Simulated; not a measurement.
# Ru2Zn6, a composed functional: a self-consistent calculation at fixed positions

Program: an electronic-structure code (development build), plane waves with its own PAW datasets. The cell is strained, with displaced atoms. It was generated, and needn't be a real material.

## Input

Lengths are in Å, energies in eV and positions fractional. Keys for the starting density, mixing and convergence are left out.

```yaml
crystal:
  lattice:
    - [0.005789, 3.70436, 0.020717]
    - [3.705063, 0.005789, 0.020013]
    - [1.814139, 1.812335, -7.696637]
  atoms:
    - { symbol: Ru, position: [0.120042, 0.113465, 0.74496] }
    - { symbol: Ru, position: [0.883452, 0.93185, 0.225574] }
    - { symbol: Zn, position: [0.509713, 0.971405, 0.009968] }
    - { symbol: Zn, position: [0.989768, 0.43659, 0.023541] }
    - { symbol: Zn, position: [0.727003, 0.234272, 0.507014] }
    - { symbol: Zn, position: [0.233854, 0.733842, 0.500062] }
    - { symbol: Zn, position: [0.605241, 0.609495, 0.742727] }
    - { symbol: Zn, position: [0.380465, 0.379443, 0.270995] }
kpoints:
  mp_grid: { grid: [5, 5, 3], shift: [0.0, 0.0, 0.5] }
magnetization:
  spin_polarized: false
scf:
  occupations: { method: fermi_dirac, width: 0.0942 }
  lower_state_search: "off"
hamiltonian:
  pseudopotentials: { kind: paw }
  xc:
    exchange: { pbe: { weight: 1.0, kappa: 0.783, mu: 0.138 } }
    correlation: lyp
basis:
  ecutwfc: 420
```

## Result

- Free energy: -31326.1254 eV per cell, -3915.7657 eV per atom (its zero depends on the PAW datasets)
- Energy extrapolated to zero smearing: -31326.0690 eV per cell
- Valence electrons: 104
- k-points at the start of the run: 38
- Spin: not polarised

Electrons near each atom are the smooth valence density's integral over a sphere (radii in Å: Ru 1.40, Zn 1.40). The spheres may overlap, only waves up to 11 Å⁻¹ are summed, and the values aren't ionic charges.

| Atom | Electrons |
|---|---|
| Ru 1 | 15.23 |
| Ru 2 | 15.46 |
| Zn 3 | 11.71 |
| Zn 4 | 11.93 |
| Zn 5 | 11.72 |
| Zn 6 | 11.68 |
| Zn 7 | 11.61 |
| Zn 8 | 11.71 |

Long-wave Fourier components of the smooth valence density, as the integral over the cell of the density times exp(-iG·r), in electrons:

| h k l | d, Å | Re | Im |
|---|---|---|---|
| 0 0 1 | 7.716 | -0.36 | -1.61 |
| 0 0 2 | 3.858 | -4.00 | -7.53 |
| 0 1 0 | 3.611 | 5.47 | -5.15 |
| 1 0 0 | 3.611 | 2.12 | 0.30 |
| 0 1 1 | 3.594 | 2.94 | -1.77 |
| 1 0 1 | 3.593 | 5.48 | 1.67 |
| 1 0 -1 | 3.022 | 0.34 | 4.27 |
| 0 1 -1 | 3.022 | 3.69 | 0.82 |
| 0 1 2 | 2.991 | -1.22 | -1.86 |
| 1 0 2 | 2.990 | 2.51 | -3.17 |
| 1 1 1 | 2.623 | 1.20 | -6.46 |
| 1 -1 0 | 2.615 | 1.49 | 6.42 |
| 0 0 3 | 2.572 | 0.30 | -5.08 |
| 1 1 0 | 2.496 | 6.59 | -1.35 |

This state isn't known to be the ground state.
